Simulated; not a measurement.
# O4BiIEr, PBE: a self-consistent calculation at fixed positions

Program: an electronic-structure code (development build), plane waves with its own PAW datasets. The cell is a crystal's, with a point defect. It was generated, and needn't be a real material.

## Input

Lengths are in Å, energies in eV and positions fractional. Keys for the starting density, mixing and convergence are left out.

```yaml
crystal:
  lattice:
    - [3.96582, 0.005382, 0.092529]
    - [0.005382, 3.85651, -0.001541]
    - [0.227278, -0.003784, 9.249851]
  atoms:
    - { symbol: O, position: [0.969406, 0.499434, 0.149744] }
    - { symbol: O, position: [0.541133, 0.958585, 0.122851] }
    - { symbol: O, position: [0.966608, 0.487521, 0.866346] }
    - { symbol: O, position: [0.460657, 0.949354, 0.863003] }
    - { symbol: Bi, position: [0.482679, 0.534171, 0.753175] }
    - { symbol: I, position: [0.037027, 0.022365, 0.507341] }
    - { symbol: Er, position: [0.997438, 0.923027, 0.012495] }
kpoints:
  mp_grid: { grid: [5, 5, 2], shift: [0.0, 0.0, 0.0] }
magnetization:
  spin_polarized: false
scf:
  occupations: { method: fermi_dirac }
  lower_state_search: "off"
hamiltonian:
  pseudopotentials: { kind: paw }
  xc: pbe
basis:
  ecutwfc: 420
```

## Result

- Free energy: -34261.7756 eV per cell, -4894.5394 eV per atom (its zero depends on the PAW datasets)
- Energy extrapolated to zero smearing: -34261.4964 eV per cell
- Valence electrons: 78
- k-points at the start of the run: 26
- Spin: not polarised

Electrons near each atom are the smooth valence density's integral over a sphere (radii in Å: O 0.95, Bi 1.40, I 1.40, Er 1.40). The spheres may overlap, only waves up to 11 Å⁻¹ are summed, and the values aren't ionic charges.

| Atom | Electrons |
|---|---|
| O 1 | 5.37 |
| O 2 | 5.41 |
| O 3 | 5.68 |
| O 4 | 5.78 |
| Bi 5 | 13.00 |
| I 6 | 14.96 |
| Er 7 | 20.31 |

Long-wave Fourier components of the smooth valence density, as its integral over the cell times exp(-iG·r), in electrons:

| h k l | d, Å | Re | Im |
|---|---|---|---|
| 0 0 1 | 9.242 | 20.4 | 12.7 |
| 0 0 2 | 4.621 | 17.0 | -3.38 |
| 1 0 0 | 3.962 | 19.0 | -1.54 |
| 0 1 0 | 3.857 | 16.8 | 10.5 |
| 1 0 1 | 3.707 | 7.15 | -6.32 |
| 1 0 -1 | 3.580 | 1.22 | 14.6 |
| 0 1 -1 | 3.560 | 4.10 | 19.6 |
| 0 1 1 | 3.558 | 1.57 | 1.80 |
| 1 0 2 | 3.082 | 33.2 | -4.66 |
| 0 0 3 | 3.081 | -11.1 | -9.53 |
| 0 1 -2 | 2.962 | 30.4 | 6.91 |
| 0 1 2 | 2.959 | 32.1 | 0.09 |
| 1 0 -2 | 2.939 | 28.2 | 1.79 |
| 1 1 0 | 2.768 | 12.0 | -1.88 |

This state isn't known to be the ground state.
